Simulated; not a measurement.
# O8Cu2Re2, PBE +U: a self-consistent calculation at fixed positions

Program: an electronic-structure code (development build), plane waves with its own PAW datasets. The cell is a known structure type with other elements put in, then strained and with its atoms displaced. It was generated, and needn't be a real material.

## Input

Lengths are in Å, energies in eV and positions fractional. Keys for the starting density, mixing and convergence are left out.

```yaml
crystal:
  lattice:
    - [4.837008, 2.878231, 0.076268]
    - [4.893957, -2.971677, 0.028296]
    - [0.115159, -0.040413, -4.55157]
  atoms:
    - { symbol: O, position: [0.118685, 0.125934, 0.208071] }
    - { symbol: O, position: [0.876447, 0.867211, 0.787922] }
    - { symbol: Cu, position: [0.254659, 0.25543, 0.490955], spin: 1.0 }
    - { symbol: Cu, position: [0.742268, 0.748757, 0.49655], spin: 1.0 }
    - { symbol: O, position: [0.376736, 0.916505, 0.701259] }
    - { symbol: O, position: [0.08594, 0.617089, 0.291724] }
    - { symbol: O, position: [0.618251, 0.083514, 0.292636] }
    - { symbol: O, position: [0.926811, 0.370221, 0.705638] }
    - { symbol: O, position: [0.401315, 0.418772, 0.747679] }
    - { symbol: O, position: [0.58525, 0.592774, 0.249484] }
    - { symbol: Re, position: [0.777259, 0.223926, 0.999163], spin: 2.0 }
    - { symbol: Re, position: [0.222827, 0.773128, 0.004386], spin: 2.0 }
kpoints:
  mp_grid: { grid: [4, 4, 4], shift: [0.0, 0.0, 0.5] }
magnetization:
  spin_polarized: true
scf:
  occupations: { method: fermi_dirac, width: 0.0394 }
hamiltonian:
  pseudopotentials: { kind: paw }
  xc: pbe
  hubbard:
    projectors: all-electron-ortho-atomic
    sites: [{ species: Cu, l: d, u_eff: 3.62 }]
basis:
  ecutwfc: 420
```

## Result

- Free energy: -39515.5048 eV per cell, -3292.9587 eV per atom (its zero depends on the PAW datasets)
- Energy extrapolated to zero smearing: -39515.4988 eV per cell
- Valence electrons: 116
- k-points at the start of the run: 32
- Spin: collinear
- Total spin moment of the cell: about 2.0 μB

Electrons near each atom are the smooth valence density's integral over a sphere (radii in Å: O 0.95, Cu 1.40, Re 1.40). The spheres may overlap, only waves up to 11 Å⁻¹ are summed, and the values aren't ionic charges. The spin moments are the program's own, from other spheres that don't overlap.

| Atom | Electrons | Spin moment, μB |
|---|---|---|
| O 1 | 5.72 | 0.04 |
| O 2 | 5.69 | 0.04 |
| Cu 3 | 19.56 | 0.65 |
| Cu 4 | 19.52 | 0.61 |
| O 5 | 5.63 | 0.14 |
| O 6 | 5.67 | 0.11 |
| O 7 | 5.66 | 0.12 |
| O 8 | 5.65 | 0.11 |
| O 9 | 5.59 | 0.10 |
| O 10 | 5.61 | 0.09 |
| Re 11 | 13.87 | -0.03 |
| Re 12 | 13.92 | -0.03 |

Long-wave Fourier components of the smooth valence density, as its integral over the cell times exp(-iG·r), in electrons:

| h k l | d, Å | Re | Im |
|---|---|---|---|
| 0 1 0 | 5.055 | 2.71 | 0.24 |
| 1 0 0 | 4.971 | 2.99 | -0.77 |
| 1 1 0 | 4.865 | -12.3 | 0.30 |
| 0 0 1 | 4.552 | -14.3 | -1.56 |
| 0 1 1 | 3.421 | 4.54 | -0.05 |
| 1 0 -1 | 3.369 | 5.81 | -0.26 |
| 1 1 1 | 3.348 | 48.9 | 0.87 |
| 0 1 -1 | 3.346 | 4.70 | 0.09 |
| 1 0 1 | 3.345 | 5.69 | 0.62 |
| 1 1 -1 | 3.300 | 48.7 | -0.63 |
| 1 -1 0 | 2.924 | 14.4 | 1.96 |
| 1 2 0 | 2.859 | -2.88 | -0.53 |
| 2 1 0 | 2.814 | -1.24 | -0.40 |
| 0 2 0 | 2.527 | -31.7 | 0.19 |

This state isn't known to be the ground state.
